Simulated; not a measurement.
# F5PdZn, PBE: a self-consistent calculation at fixed positions

Program: an electronic-structure code (development build), plane waves with its own PAW datasets. The cell is a crystal's, with a point defect. It was generated, and needn't be a real material.

## Input

Lengths are in Å, energies in eV and positions fractional. Keys for the starting density, mixing and convergence are left out.

```yaml
crystal:
  lattice:
    - [2.495453, 4.159556, 0.024309]
    - [-2.522381, 4.175103, -0.02774]
    - [0.056959, -2.780045, 4.649715]
  atoms:
    - { symbol: F, position: [0.246936, 0.615334, 0.76821] }
    - { symbol: F, position: [0.903053, 0.247068, 0.773062] }
    - { symbol: F, position: [0.638527, 0.889712, 0.782747] }
    - { symbol: F, position: [0.090488, 0.75599, 0.220383] }
    - { symbol: F, position: [0.38209, 0.103513, 0.230585] }
    - { symbol: Pd, position: [0.98542, 0.008704, 0.987007] }
    - { symbol: Zn, position: [0.490918, 0.495568, 0.499891] }
kpoints:
  mp_grid: { grid: [5, 5, 4], shift: [0.0, 0.0, 0.5] }
magnetization:
  spin_polarized: false
scf:
  occupations: { method: fermi_dirac }
  lower_state_search: "off"
hamiltonian:
  pseudopotentials: { kind: paw }
  xc: pbe
basis:
  ecutwfc: 420
```

## Result

- Free energy: -14329.4095 eV per cell, -2047.0585 eV per atom (its zero depends on the PAW datasets)
- Energy extrapolated to zero smearing: -14329.3460 eV per cell
- Valence electrons: 65
- k-points at the start of the run: 50
- Spin: not polarised

Electrons near each atom are the smooth valence density's integral over a sphere (radii in Å: F 0.96, Pd 1.40, Zn 1.40). The spheres may overlap, only waves up to 11 Å⁻¹ are summed, and the values aren't ionic charges.

| Atom | Electrons |
|---|---|
| F 1 | 6.73 |
| F 2 | 6.78 |
| F 3 | 6.80 |
| F 4 | 6.71 |
| F 5 | 6.72 |
| Pd 6 | 18.47 |
| Zn 7 | 11.28 |

Long-wave Fourier components of the smooth valence density, as its integral over the cell times exp(-iG·r), in electrons:

| h k l | d, Å | Re | Im |
|---|---|---|---|
| 0 0 1 | 4.648 | 9.46 | 7.46 |
| 1 0 0 | 4.117 | 6.08 | -4.79 |
| 0 1 0 | 4.097 | 9.64 | 3.29 |
| 1 1 -1 | 3.994 | 0.17 | -4.77 |
| 0 1 -1 | 3.696 | 22.4 | 4.35 |
| 1 0 -1 | 3.624 | 31.2 | -0.25 |
| 1 1 0 | 3.576 | 20.7 | 6.36 |
| 1 0 1 | 2.728 | 10.7 | 2.55 |
| 0 1 1 | 2.687 | 19.6 | -2.79 |
| 1 1 -2 | 2.675 | 17.5 | -4.54 |
| 1 -1 0 | 2.509 | 7.88 | 5.23 |
| 1 2 -1 | 2.437 | 2.64 | 4.54 |
| 2 1 -1 | 2.424 | 5.78 | -2.08 |
| 0 1 -2 | 2.361 | -2.50 | -4.78 |

This state isn't known to be the ground state.
